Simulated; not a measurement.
# Zn4Pr4, PBE +U: a self-consistent calculation at fixed positions

Program: an electronic-structure code (development build), plane waves with its own PAW datasets. The cell is strained, with displaced atoms. It was generated, and needn't be a real material.

## Input

Lengths are in Å, energies in eV and positions fractional. Keys for the starting density, mixing and convergence are left out.

```yaml
crystal:
  lattice:
    - [7.560931, 3.771145, 0.007845]
    - [0.004018, 7.534256, 0.007604]
    - [0.002021, 0.003802, 3.770314]
  atoms:
    - { symbol: Zn, position: [0.029895, 0.997582, 0.00152], spin: 0.0 }
    - { symbol: Zn, position: [0.019376, 0.508325, 0.964204], spin: 0.0 }
    - { symbol: Zn, position: [0.447666, 0.268549, 0.997687], spin: 0.0 }
    - { symbol: Zn, position: [0.490125, 0.739731, 0.963412], spin: 0.0 }
    - { symbol: Pr, position: [0.289503, 0.088917, 0.462005], spin: 2.0 }
    - { symbol: Pr, position: [0.249902, 0.581441, 0.516038], spin: 2.0 }
    - { symbol: Pr, position: [0.767491, 0.345022, 0.544706], spin: 2.0 }
    - { symbol: Pr, position: [0.734402, 0.907854, 0.405781], spin: 2.0 }
kpoints:
  mp_grid: { grid: [3, 3, 5], shift: [0.5, 0.5, 0.0] }
magnetization:
  spin_polarized: true
scf:
  occupations: { method: fermi_dirac }
hamiltonian:
  pseudopotentials: { kind: paw }
  xc: pbe
  hubbard:
    projectors: all-electron-ortho-atomic
    sites: [{ species: Pr, l: f, u_eff: 2.08 }]
basis:
  ecutwfc: 420
```

## Result

- Free energy: -41013.9438 eV per cell, -5126.7430 eV per atom (its zero depends on the PAW datasets)
- Energy extrapolated to zero smearing: -41013.7756 eV per cell
- Valence electrons: 100
- k-points at the start of the run: 23
- Spin: collinear
- Total spin moment of the cell: about 10.2 μB

Electrons near each atom are the smooth valence density's integral over a sphere (radii in Å: Zn 1.40, Pr 1.40). The spheres may overlap, only waves up to 11 Å⁻¹ are summed, and the values aren't ionic charges. The spin moments are the program's own, from other spheres that don't overlap.

| Atom | Electrons | Spin moment, μB |
|---|---|---|
| Zn 1 | 11.13 | 0.03 |
| Zn 2 | 11.16 | 0.02 |
| Zn 3 | 11.32 | 0.03 |
| Zn 4 | 11.13 | 0.03 |
| Pr 5 | 10.47 | 2.15 |
| Pr 6 | 10.44 | 2.09 |
| Pr 7 | 10.39 | 2.29 |
| Pr 8 | 10.40 | 2.29 |

Long-wave Fourier components of the smooth valence density, as its integral over the cell times exp(-iG·r), in electrons:

| h k l | d, Å | Re | Im |
|---|---|---|---|
| 1 0 0 | 7.559 | -2.27 | -7.62 |
| 1 1 0 | 6.746 | -2.01 | 3.20 |
| 0 1 0 | 6.740 | 0.71 | -2.65 |
| 2 1 0 | 4.191 | 6.27 | 3.62 |
| 1 -1 0 | 4.187 | -0.83 | 2.42 |
| 2 0 0 | 3.780 | 6.74 | 4.91 |
| 0 0 1 | 3.770 | 9.84 | 1.26 |
| 1 2 0 | 3.767 | 9.83 | -5.95 |
| 1 0 1 | 3.375 | 3.06 | -4.49 |
| 2 2 0 | 3.373 | -3.49 | -12.8 |
| 1 0 -1 | 3.373 | 0.30 | -5.85 |
| 0 2 0 | 3.370 | 6.72 | 0.81 |
| 1 1 1 | 3.294 | 3.32 | 1.85 |
| 0 1 1 | 3.292 | -1.78 | -5.24 |

A later search on this cell and these settings reached a lower state, so the state above isn't the ground state. An open f shell has many self-consistent states, and a run often ends in a higher one.
